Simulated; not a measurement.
# C2S2Ho2, r2SCAN +U: a self-consistent calculation at fixed positions

Program: an electronic-structure code (development build), plane waves with its own PAW datasets. The cell is a known structure type with other elements put in, then strained and with its atoms displaced. It was generated, and needn't be a real material.

## Input

Lengths are in Å, energies in eV and positions fractional. Keys for the starting density, mixing and convergence are left out.

```yaml
crystal:
  lattice:
    - [3.624662, 0.004934, -0.016778]
    - [0.004934, 3.608876, 0.00777]
    - [-0.035118, 0.016264, 7.494009]
  symmetry: { detect: false, time_reversal: true }
  atoms:
    - { symbol: C, position: [0.056172, 0.987652, 0.994926] }
    - { symbol: C, position: [0.545113, 0.459914, 0.005265] }
    - { symbol: S, position: [0.442839, 0.977045, 0.640304] }
    - { symbol: S, position: [0.997001, 0.457081, 0.328751] }
    - { symbol: Ho, position: [0.556607, 0.942338, 0.254652] }
    - { symbol: Ho, position: [0.983832, 0.516155, 0.747402] }
kpoints:
  mp_grid: { grid: [5, 5, 3], shift: [0.0, 0.5, 0.0] }
magnetization:
  spin_polarized: false
scf:
  occupations: { method: fermi_dirac }
hamiltonian:
  pseudopotentials: { kind: paw }
  xc: r2scan
  hubbard:
    projectors: all-electron-ortho-atomic
    sites: [{ species: C, l: p, u_eff: 6.6 }]
basis:
  ecutwfc: 500
```

## Result

- Free energy: -24961.7225 eV per cell, -4160.2871 eV per atom (its zero depends on the PAW datasets)
- Energy extrapolated to zero smearing: -24961.4200 eV per cell
- Valence electrons: 62
- k-points at the start of the run: 38
- Spin: not polarised

Electrons near each atom are the smooth valence density's integral over a sphere (radii in Å: C 1.06, S 1.32, Ho 1.40). The spheres may overlap, only waves up to 11 Å⁻¹ are summed, and the values aren't ionic charges.

| Atom | Electrons |
|---|---|
| C 1 | 3.25 |
| C 2 | 3.25 |
| S 3 | 5.52 |
| S 4 | 5.55 |
| Ho 5 | 19.08 |
| Ho 6 | 19.00 |

Eigenvalues of the Hubbard occupation matrices (for one spin):

- C 1 2p: 0.20 0.35 0.77
- C 2 2p: 0.20 0.34 0.78

Long-wave Fourier components of the smooth valence density, as its integral over the cell times exp(-iG·r), in electrons:

| h k l | d, Å | Re | Im |
|---|---|---|---|
| 0 0 1 | 7.494 | 0.55 | -0.57 |
| 0 0 2 | 3.747 | -28.2 | -0.13 |
| 1 0 0 | 3.624 | 1.01 | 5.49 |
| 0 1 0 | 3.609 | -0.72 | 6.03 |
| 1 0 -1 | 3.275 | -3.94 | -22.5 |
| 0 1 1 | 3.257 | 1.89 | -22.9 |
| 1 0 1 | 3.251 | 4.86 | 23.1 |
| 0 1 -1 | 3.246 | -3.13 | 21.9 |
| 1 0 -2 | 2.617 | -0.37 | -8.34 |
| 0 1 2 | 2.605 | 1.97 | -7.92 |
| 0 1 -2 | 2.594 | 0.96 | -3.28 |
| 1 0 2 | 2.593 | -2.62 | -2.66 |
| 1 1 0 | 2.561 | -23.6 | -2.19 |
| 1 -1 0 | 2.554 | -21.0 | 3.65 |

This state isn't known to be the ground state.
